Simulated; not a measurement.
# ErH2, PBE: a self-consistent calculation at fixed positions

Program: an electronic-structure code (development build), plane waves with its own PAW datasets. The cell matches entry 9009012 of the Crystallography Open Database, at 1.034 times its volume per atom.

## Input

Lengths are in Å, energies in eV and positions fractional. Keys for the starting density, mixing and convergence are left out.

```yaml
crystal:
  lattice:
    - [0.0, 2.590208, 2.590208]
    - [2.590208, 0.0, 2.590208]
    - [2.590208, 2.590208, 0.0]
  atoms:
    - { symbol: Er, position: [0.0, 0.0, 0.0] }
    - { symbol: H, position: [0.25, 0.25, 0.25] }
    - { symbol: H, position: [0.75, 0.75, 0.75] }
kpoints:
  mp_grid: { grid: [6, 6, 6], shift: [0.0, 0.0, 0.0] }
magnetization:
  spin_polarized: false
scf:
  occupations: { method: fermi_dirac, width: 0.0192 }
  lower_state_search: "off"
hamiltonian:
  pseudopotentials: { kind: paw }
  xc: pbe
basis:
  ecutwfc: 420
```

## Result

- Free energy: -12119.2994 eV per cell, -4039.7665 eV per atom (its zero depends on the PAW datasets)
- Energy extrapolated to zero smearing: -12119.2742 eV per cell
- Valence electrons: 24
- k-points at the start of the run: 16
- Spin: not polarised

Electrons near each atom are the smooth valence density's integral over a sphere (radii in Å: Er 1.40, H 0.66). The spheres may overlap, only waves up to 11 Å⁻¹ are summed, and the values aren't ionic charges.

| Atom | Electrons |
|---|---|
| Er 1 | 20.02 |
| H 2 | 0.69 |
| H 3 | 0.69 |

Long-wave Fourier components of the smooth valence density, as its integral over the cell times exp(-iG·r), in electrons:

| h k l | d, Å | Re | Im |
|---|---|---|---|
| 0 1 0 | 2.991 | 14.5 | 0.00 |
| 1 0 0 | 2.991 | 14.5 | 0.00 |
| 1 1 1 | 2.991 | 14.5 | 0.00 |
| 0 0 1 | 2.991 | 14.5 | 0.00 |
| 0 1 1 | 2.590 | 11.8 | 0.00 |
| 1 0 1 | 2.590 | 11.8 | 0.00 |
| 1 1 0 | 2.590 | 11.8 | 0.00 |
| 1 2 1 | 1.832 | 10.1 | 0.00 |
| 1 -1 0 | 1.832 | 10.1 | 0.00 |
| 2 1 1 | 1.832 | 10.1 | 0.00 |
| 0 1 -1 | 1.832 | 10.1 | 0.00 |
| 1 0 -1 | 1.832 | 10.1 | 0.00 |
| 1 1 2 | 1.832 | 10.1 | 0.00 |
| 0 2 1 | 1.562 | 7.20 | 0.00 |

This state isn't known to be the ground state.
